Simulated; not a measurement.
# LiF6Ir, LDA with spin-orbit coupling: a self-consistent calculation at fixed positions

Program: an electronic-structure code (development build), plane waves with its own PAW datasets. The cell is a crystal's, with a point defect. It was generated, and needn't be a real material.

## Input

Lengths are in Å, energies in eV and positions fractional. Keys for the starting density, mixing and convergence are left out.

```yaml
crystal:
  lattice:
    - [2.521273, 4.362194, 0.057024]
    - [-2.530193, 4.367344, 0.02093]
    - [-2.49483, 1.497882, 4.540406]
  atoms:
    - { symbol: Li, position: [0.519367, 0.991807, 0.491275] }
    - { symbol: F, position: [0.976375, 0.054634, 0.968324] }
    - { symbol: Ir, position: [0.229324, 0.11779, 0.762598], spin: 1, spin_axis: [0.50038, 0.86573, 0.01132] }
    - { symbol: F, position: [0.646714, 0.450661, 0.767866] }
    - { symbol: F, position: [0.882402, 0.886189, 0.744601] }
    - { symbol: F, position: [0.709811, 0.921636, 0.215485] }
    - { symbol: F, position: [0.356966, 0.556786, 0.224341] }
    - { symbol: F, position: [0.135852, 0.113178, 0.231753] }
kpoints:
  mp_grid: { grid: [4, 5, 4], shift: [0.5, 0.0, 0.0] }
magnetization:
  noncollinear: true
  spin_orbit: true
scf:
  occupations: { method: fermi_dirac }
hamiltonian:
  pseudopotentials: { kind: paw_fr }
  xc: lda
basis:
  ecutwfc: 420
```

## Result

- Free energy: -16640.0558 eV per cell, -2080.0070 eV per atom (its zero depends on the PAW datasets)
- Energy extrapolated to zero smearing: -16639.9429 eV per cell
- Valence electrons: 62
- k-points at the start of the run: 80
- Spin: spinor wavefunctions
- Total spin moment of the cell: about (0.6, 0.8, -0.8) μB

Electrons near each atom are the smooth valence density's integral over a sphere (radii in Å: Li 1.40, F 0.96, Ir 1.40). The spheres may overlap, only waves up to 11 Å⁻¹ are summed, and the values aren't ionic charges. The spin moments are the program's own, under a smooth weight round each atom that overlaps its neighbours', so an atom can show some of a neighbour's spin and they needn't add up to the total.

| Atom | Electrons | Spin moment (x, y, z), μB |
|---|---|---|
| Li 1 | 3.97 | 0.02, 0.03, -0.02 |
| F 2 | 6.74 | 0.08, 0.10, -0.11 |
| Ir 3 | 15.71 | 0.34, 0.38, -0.35 |
| F 4 | 6.54 | 0.01, 0.01, -0.03 |
| F 5 | 6.53 | 0.05, 0.06, -0.07 |
| F 6 | 6.52 | 0.01, 0.04, -0.01 |
| F 7 | 6.49 | 0.03, 0.04, -0.04 |
| F 8 | 6.51 | 0.08, 0.11, -0.10 |

Long-wave Fourier components of the smooth valence density, as the integral over the cell of the density times exp(-iG·r), in electrons:

| h k l | d, Å | Re | Im |
|---|---|---|---|
| 0 0 1 | 4.545 | 8.30 | 7.64 |
| 1 0 0 | 4.185 | 4.83 | -5.49 |
| 0 1 1 | 4.162 | 11.3 | 2.11 |
| 1 1 0 | 4.135 | 3.45 | -6.89 |
| 1 1 1 | 3.706 | 15.8 | -2.67 |
| 0 1 0 | 3.688 | 18.8 | -6.28 |
| 1 0 -1 | 3.643 | 7.48 | -4.79 |
| 1 0 1 | 2.715 | 4.00 | 4.07 |
| 0 1 2 | 2.684 | 0.00 | 2.37 |
| 1 1 -1 | 2.663 | -0.09 | -1.24 |
| 1 -1 -1 | 2.526 | -10.4 | -3.64 |
| 1 2 1 | 2.524 | -3.61 | -4.75 |
| 2 1 0 | 2.519 | -10.9 | -0.15 |
| 1 1 2 | 2.331 | 4.80 | 4.20 |

This state isn't known to be the ground state.
